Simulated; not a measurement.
# Ti2ErP2, PBEsol with spin-orbit coupling: a self-consistent calculation at fixed positions

Program: an electronic-structure code (development build), plane waves with its own PAW datasets. The cell is a known structure type with other elements put in, at an estimated volume. It was generated, and needn't be a real material.

## Input

Lengths are in Å, energies in eV and positions fractional. Keys for the starting density, mixing and convergence are left out.

```yaml
crystal:
  lattice:
    - [0.0, 4.01164987, 0.0]
    - [4.01164987, 0.0, 0.0]
    - [2.00582443, 2.00582443, -4.85269285]
  atoms:
    - { symbol: Ti, position: [0.75, 0.25, 0.5], spin: 1, spin_axis: [0.0, 1.0, 0.0] }
    - { symbol: Ti, position: [0.25, 0.75, 0.5], spin: 1, spin_axis: [0.0, 1.0, 0.0] }
    - { symbol: Er, position: [0.0, 0.0, 0.0], spin: 3, spin_axis: [0.0, 1.0, 0.0] }
    - { symbol: P, position: [0.376, 0.376, 0.248] }
    - { symbol: P, position: [0.624, 0.624, 0.752] }
kpoints:
  mp_grid: { grid: [5, 5, 4], shift: [0.0, 0.0, 0.0] }
magnetization:
  noncollinear: true
  spin_orbit: true
scf:
  occupations: { method: fermi_dirac }
hamiltonian:
  pseudopotentials: { kind: paw_fr }
  xc: pbesol
basis:
  ecutwfc: 420
```

## Result

- Free energy: -18420.3837 eV per cell, -3684.0767 eV per atom (its zero depends on the PAW datasets)
- Energy extrapolated to zero smearing: -18420.2647 eV per cell
- Valence electrons: 56
- k-points at the start of the run: 51
- Spin: spinor wavefunctions
- Total spin moment of the cell: about (0.5, 0.9, -2.1) μB

Electrons near each atom are the smooth valence density's integral over a sphere (radii in Å: Ti 1.40, Er 1.40, P 1.39). The spheres may overlap, only waves up to 11 Å⁻¹ are summed, and the values aren't ionic charges. The spin moments are the program's own, under a smooth weight round each atom that overlaps its neighbours', so an atom can show some of a neighbour's spin and they needn't add up to the total.

| Atom | Electrons | Spin moment (x, y, z), μB |
|---|---|---|
| Ti 1 | 11.58 | 0.01, 0.01, -0.02 |
| Ti 2 | 11.58 | 0.01, 0.01, -0.02 |
| Er 3 | 20.02 | 0.45, 0.82, -1.97 |
| P 4 | 5.13 | 0.00, 0.00, 0.00 |
| P 5 | 5.13 | 0.00, 0.00, 0.00 |

Long-wave Fourier components of the smooth valence density, as its integral over the cell times exp(-iG·r), in electrons:

| h k l | d, Å | Re | Im |
|---|---|---|---|
| 0 0 1 | 4.853 | -1.23 | 0.00 |
| 0 1 0 | 3.707 | 12.7 | 0.00 |
| 1 0 0 | 3.707 | 12.7 | 0.00 |
| 0 1 1 | 3.707 | 12.7 | 0.00 |
| 1 0 1 | 3.707 | 12.7 | 0.00 |
| 1 1 1 | 2.837 | 3.09 | 0.00 |
| 1 -1 0 | 2.837 | 3.09 | 0.00 |
| 0 1 2 | 2.518 | 14.4 | 0.00 |
| 1 0 2 | 2.518 | 14.4 | 0.00 |
| 0 1 -1 | 2.518 | 14.4 | 0.00 |
| 1 0 -1 | 2.518 | 14.4 | 0.00 |
| 1 1 0 | 2.449 | 24.6 | 0.00 |
| 1 1 2 | 2.449 | 24.6 | 0.00 |
| 1 -1 1 | 2.449 | 24.6 | 0.00 |

This state isn't known to be the ground state. An open f shell has many self-consistent states, and a run often ends in a higher one.
